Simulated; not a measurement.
# F6NaSrRb2, r2SCAN: a self-consistent calculation at fixed positions

Program: an electronic-structure code (development build), plane waves with its own PAW datasets. The cell is a known structure type with other elements put in, then strained and with its atoms displaced. It was generated, and needn't be a real material.

## Input

Lengths are in Å, energies in eV and positions fractional. Keys for the starting density, mixing and convergence are left out.

```yaml
crystal:
  lattice:
    - [-0.001915, 4.452882, 4.457266]
    - [4.452513, -0.00111, 4.456461]
    - [4.456124, 4.455689, -0.004722]
  atoms:
    - { symbol: F, position: [0.794578, 0.211311, 0.215152] }
    - { symbol: F, position: [0.232191, 0.780921, 0.196525] }
    - { symbol: F, position: [0.257403, 0.74742, 0.766329] }
    - { symbol: F, position: [0.734128, 0.227448, 0.78488] }
    - { symbol: F, position: [0.245037, 0.217719, 0.753652] }
    - { symbol: F, position: [0.766033, 0.764535, 0.224991] }
    - { symbol: Na, position: [0.463952, 0.498002, 0.533347] }
    - { symbol: Sr, position: [0.998558, 0.998744, 0.991164] }
    - { symbol: Rb, position: [0.22375, 0.269117, 0.252022] }
    - { symbol: Rb, position: [0.755813, 0.74359, 0.733153] }
kpoints:
  mp_grid: { grid: [4, 4, 4], shift: [0.5, 0.5, 0.5] }
magnetization:
  spin_polarized: false
scf:
  occupations: { method: fermi_dirac }
  lower_state_search: "off"
hamiltonian:
  pseudopotentials: { kind: paw }
  xc: r2scan
basis:
  ecutwfc: 500
```

## Result

- Free energy: -16466.8559 eV per cell, -1646.6856 eV per atom (its zero depends on the PAW datasets)
- Energy extrapolated to zero smearing: -16466.7367 eV per cell
- Valence electrons: 79
- k-points at the start of the run: 32
- Spin: not polarised

Electrons near each atom are the smooth valence density's integral over a sphere (radii in Å: F 0.96, Na 1.40, Sr 1.40, Rb 1.40). The spheres may overlap, only waves up to 11 Å⁻¹ are summed, and the values aren't ionic charges.

| Atom | Electrons |
|---|---|
| F 1 | 6.74 |
| F 2 | 6.74 |
| F 3 | 6.72 |
| F 4 | 6.70 |
| F 5 | 6.73 |
| F 6 | 6.71 |
| Na 7 | 8.35 |
| Sr 8 | 9.11 |
| Rb 9 | 7.44 |
| Rb 10 | 7.44 |

Long-wave Fourier components of the smooth valence density, as its integral over the cell times exp(-iG·r), in electrons:

| h k l | d, Å | Re | Im |
|---|---|---|---|
| 0 0 1 | 5.150 | 5.82 | 2.45 |
| 1 0 0 | 5.146 | 3.47 | -1.88 |
| 0 1 0 | 5.145 | 4.09 | 0.25 |
| 1 1 1 | 5.143 | 5.20 | 0.79 |
| 1 1 0 | 4.459 | 14.9 | 1.92 |
| 0 1 1 | 4.455 | 15.5 | -1.45 |
| 1 0 1 | 4.455 | 15.7 | -3.73 |
| 1 0 -1 | 3.154 | 8.99 | 6.88 |
| 0 1 -1 | 3.153 | 10.5 | 2.30 |
| 1 1 2 | 3.151 | 10.6 | -0.70 |
| 2 1 1 | 3.150 | 9.47 | -1.57 |
| 1 2 1 | 3.150 | 10.2 | -1.03 |
| 1 -1 0 | 3.150 | 9.92 | 3.06 |
| 1 1 -1 | 2.690 | 1.98 | -2.88 |

This state isn't known to be the ground state.
